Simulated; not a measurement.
# Lu2Si2Au2, r2SCAN: a self-consistent calculation at fixed positions

Program: an electronic-structure code (development build), plane waves with its own PAW datasets. The cell is a slab in vacuum. It was generated, and needn't be a real material.

## Input

Lengths are in Å, energies in eV and positions fractional. Keys for the starting density, mixing and convergence are left out.

```yaml
crystal:
  lattice:
    - [7.370598, 0.0, 0.0]
    - [-0.032173, 4.309576, 0.0]
    - [0.0, 0.0, 19.56560417]
  atoms:
    - { symbol: Lu, position: [0.005959, 0.429156, 0.56556414] }
    - { symbol: Lu, position: [0.49609, 0.426414, 0.56335166] }
    - { symbol: Si, position: [0.307473, 0.407983, 0.43443586] }
    - { symbol: Si, position: [0.701221, 0.409132, 0.43705202] }
    - { symbol: Au, position: [0.230475, 0.932104, 0.49616065] }
    - { symbol: Au, position: [0.772283, 0.927718, 0.50036037] }
kpoints:
  mp_grid: { grid: [3, 4, 1], shift: [0.5, 0.5, 0.0] }
magnetization:
  spin_polarized: false
scf:
  occupations: { method: gaussian, width: 0.0453 }
  lower_state_search: "off"
hamiltonian:
  pseudopotentials: { kind: paw }
  xc: r2scan
efield:
  axis: 3
  dipole_correction: true
basis:
  ecutwfc: 500
```

## Result

- Free energy: -57089.6129 eV per cell, -9514.9355 eV per atom (its zero depends on the PAW datasets)
- Energy extrapolated to zero smearing: -57089.6125 eV per cell
- Valence electrons: 96
- k-points at the start of the run: 6
- Spin: not polarised

Electrons near each atom are the smooth valence density's integral over a sphere (radii in Å: Lu 1.40, Si 1.40, Au 1.40). The spheres may overlap, only waves up to 11 Å⁻¹ are summed, and the values aren't ionic charges.

| Atom | Electrons |
|---|---|
| Lu 1 | 22.65 |
| Lu 2 | 22.69 |
| Si 3 | 3.06 |
| Si 4 | 3.04 |
| Au 5 | 17.92 |
| Au 6 | 17.91 |

Long-wave Fourier components of the smooth valence density, as the integral over the cell of the density times exp(-iG·r), in electrons:

| h k l | d, Å | Re | Im |
|---|---|---|---|
| 0 0 1 | 19.566 | -90.1 | 15.9 |
| 0 0 2 | 9.783 | 73.9 | -28.5 |
| 1 0 0 | 7.370 | 2.47 | -1.43 |
| 1 0 1 | 6.897 | -2.40 | 2.34 |
| 1 0 -1 | 6.897 | -2.59 | 0.21 |
| 0 0 3 | 6.522 | -52.1 | 35.4 |
| 1 0 2 | 5.887 | 2.46 | -2.55 |
| 1 0 -2 | 5.887 | 2.68 | 0.86 |
| 0 0 4 | 4.891 | 29.4 | -36.0 |
| 1 0 3 | 4.884 | -2.64 | 2.01 |
| 1 0 -3 | 4.884 | -2.61 | -1.41 |
| 0 1 0 | 4.310 | -12.6 | -7.16 |
| 0 1 1 | 4.209 | 15.5 | -7.40 |
| 0 1 -1 | 4.209 | 3.37 | 18.5 |

This state isn't known to be the ground state.
